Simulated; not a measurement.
# Al2Ti2Cu4, a composed functional: a self-consistent calculation at fixed positions

Program: an electronic-structure code (development build), plane waves with its own PAW datasets. The cell is strained, with displaced atoms. It was generated, and needn't be a real material.

## Input

Lengths are in Å, energies in eV and positions fractional. Keys for the starting density, mixing and convergence are left out.

```yaml
crystal:
  lattice:
    - [-6.054309, 3.025981, 3.025216]
    - [3.02942, -0.003113, 3.032861]
    - [3.026122, 3.023729, 0.000185]
  atoms:
    - { symbol: Al, position: [0.012594, 0.012262, 0.97275] }
    - { symbol: Al, position: [0.499959, 0.511903, 0.496762] }
    - { symbol: Ti, position: [0.25829, 0.749584, 0.764094] }
    - { symbol: Ti, position: [0.752749, 0.210047, 0.272299] }
    - { symbol: Cu, position: [0.12741, 0.392059, 0.356565] }
    - { symbol: Cu, position: [0.634098, 0.884617, 0.884591] }
    - { symbol: Cu, position: [0.373453, 0.128051, 0.144366] }
    - { symbol: Cu, position: [0.860752, 0.627143, 0.608495] }
kpoints:
  mp_grid: { grid: [2, 3, 3], shift: [0, 0, 0] }
magnetization:
  spin_polarized: false
scf:
  occupations: { method: fermi_dirac }
hamiltonian:
  pseudopotentials: { kind: paw }
  xc:
    exchange: pbe
    correlation: pbe
    exx: { coeff: 0.483, omega: 0.212 }
basis:
  ecutwfc: 420
```

## Result

The hybrid ran on the mesh above. Its free energy and density were then corrected to a 3×5×5 mesh, by adding the change that a PBE run showed between the two meshes.

- Free energy: -32569.0671 eV per cell, -4071.1334 eV per atom (its zero depends on the PAW datasets)
- Valence electrons: 106
- k-points at the start of the run: 10
- Spin: not polarised

Electrons near each atom are the smooth valence density's integral over a sphere (radii in Å: Al 1.40, Ti 1.40, Cu 1.40). The spheres may overlap, only waves up to 11 Å⁻¹ are summed, and the values aren't ionic charges.

| Atom | Electrons |
|---|---|
| Al 1 | 2.29 |
| Al 2 | 2.35 |
| Ti 3 | 10.82 |
| Ti 4 | 10.84 |
| Cu 5 | 18.89 |
| Cu 6 | 18.86 |
| Cu 7 | 18.90 |
| Cu 8 | 18.85 |

Long-wave Fourier components of the smooth valence density, as the integral over the cell of the density times exp(-iG·r), in electrons:

| h k l | d, Å | Re | Im |
|---|---|---|---|
| 1 0 0 | 6.989 | -0.89 | 1.31 |
| 0 1 0 | 3.657 | 1.52 | 0.77 |
| 1 -1 -1 | 3.651 | -0.81 | 2.61 |
| 0 0 1 | 3.649 | -0.97 | -4.21 |
| 1 -1 0 | 3.500 | -13.4 | 2.72 |
| 0 1 1 | 3.495 | -13.2 | -0.06 |
| 1 0 -1 | 3.495 | -10.4 | -1.56 |
| 2 0 0 | 3.494 | -19.6 | 0.83 |
| 1 1 0 | 3.031 | -43.5 | 3.77 |
| 2 -1 -1 | 3.027 | -43.3 | -4.51 |
| 1 0 1 | 3.025 | -43.1 | -3.06 |
| 2 -1 0 | 2.780 | -1.16 | 3.19 |
| 2 0 -1 | 2.778 | 1.04 | -1.83 |
| 1 1 1 | 2.777 | 3.04 | 5.05 |

This state isn't known to be the ground state.
